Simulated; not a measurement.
# NaBeSb3, a composed functional: a self-consistent calculation at fixed positions

Program: an electronic-structure code (development build), plane waves with its own PAW datasets. The cell is a known structure type with other elements put in, then strained and with its atoms displaced. It was generated, and needn't be a real material.

## Input

Lengths are in Å, energies in eV and positions fractional. Keys for the starting density, mixing and convergence are left out.

```yaml
crystal:
  lattice:
    - [4.380956, 0.024019, 0.123485]
    - [0.024019, 4.39429, 0.025056]
    - [0.123485, 0.025056, 4.300295]
  atoms:
    - { symbol: Na, position: [0.459028, 0.458761, 0.523118] }
    - { symbol: Be, position: [0.995227, 0.006071, 0.951238] }
    - { symbol: Sb, position: [0.020638, 0.002195, 0.5023] }
    - { symbol: Sb, position: [0.53494, 0.999966, 0.965378] }
    - { symbol: Sb, position: [0.04905, 0.454362, 0.014395] }
kpoints:
  mp_grid: { grid: [3, 3, 3], shift: [0, 0, 0] }
magnetization:
  spin_polarized: false
scf:
  occupations: { method: fermi_dirac }
hamiltonian:
  pseudopotentials: { kind: paw }
  xc: { exchange: pbe, correlation: pbe, exx: { coeff: 0.29 } }
basis:
  ecutwfc: 420
```

## Result

The hybrid ran on the mesh above. Its free energy and density were then corrected to a 4×4×4 mesh, by adding the change that a PBE run showed between the two meshes.

- Free energy: -21037.0076 eV per cell, -4207.4015 eV per atom (its zero depends on the PAW datasets)
- Valence electrons: 56
- k-points at the start of the run: 14
- Spin: not polarised

Electrons near each atom are the smooth valence density's integral over a sphere (radii in Å: Na 1.40, Be 1.31, Sb 1.40). The spheres may overlap, only waves up to 11 Å⁻¹ are summed, and the values aren't ionic charges.

| Atom | Electrons |
|---|---|
| Na 1 | 8.63 |
| Be 2 | 3.90 |
| Sb 3 | 13.59 |
| Sb 4 | 13.55 |
| Sb 5 | 13.53 |

Long-wave Fourier components of the smooth valence density, as its integral over the cell times exp(-iG·r), in electrons:

| h k l | d, Å | Re | Im |
|---|---|---|---|
| 0 1 0 | 4.394 | 5.80 | -5.38 |
| 1 0 0 | 4.375 | 4.98 | -4.37 |
| 0 0 1 | 4.295 | 4.72 | 3.03 |
| 1 0 1 | 3.156 | -2.45 | -1.17 |
| 1 1 0 | 3.117 | -2.44 | 4.23 |
| 0 1 1 | 3.088 | -1.71 | 1.44 |
| 1 -1 0 | 3.084 | 0.05 | 6.15 |
| 0 1 -1 | 3.054 | -1.79 | -2.93 |
| 1 0 -1 | 2.982 | -1.47 | 5.29 |
| 1 1 1 | 2.583 | -28.4 | 0.04 |
| 1 -1 1 | 2.544 | -26.8 | 7.02 |
| 1 -1 -1 | 2.468 | -26.2 | 6.55 |
| 1 1 -1 | 2.466 | -25.8 | -0.30 |
| 0 2 0 | 2.197 | 23.7 | 6.09 |

This state isn't known to be the ground state.
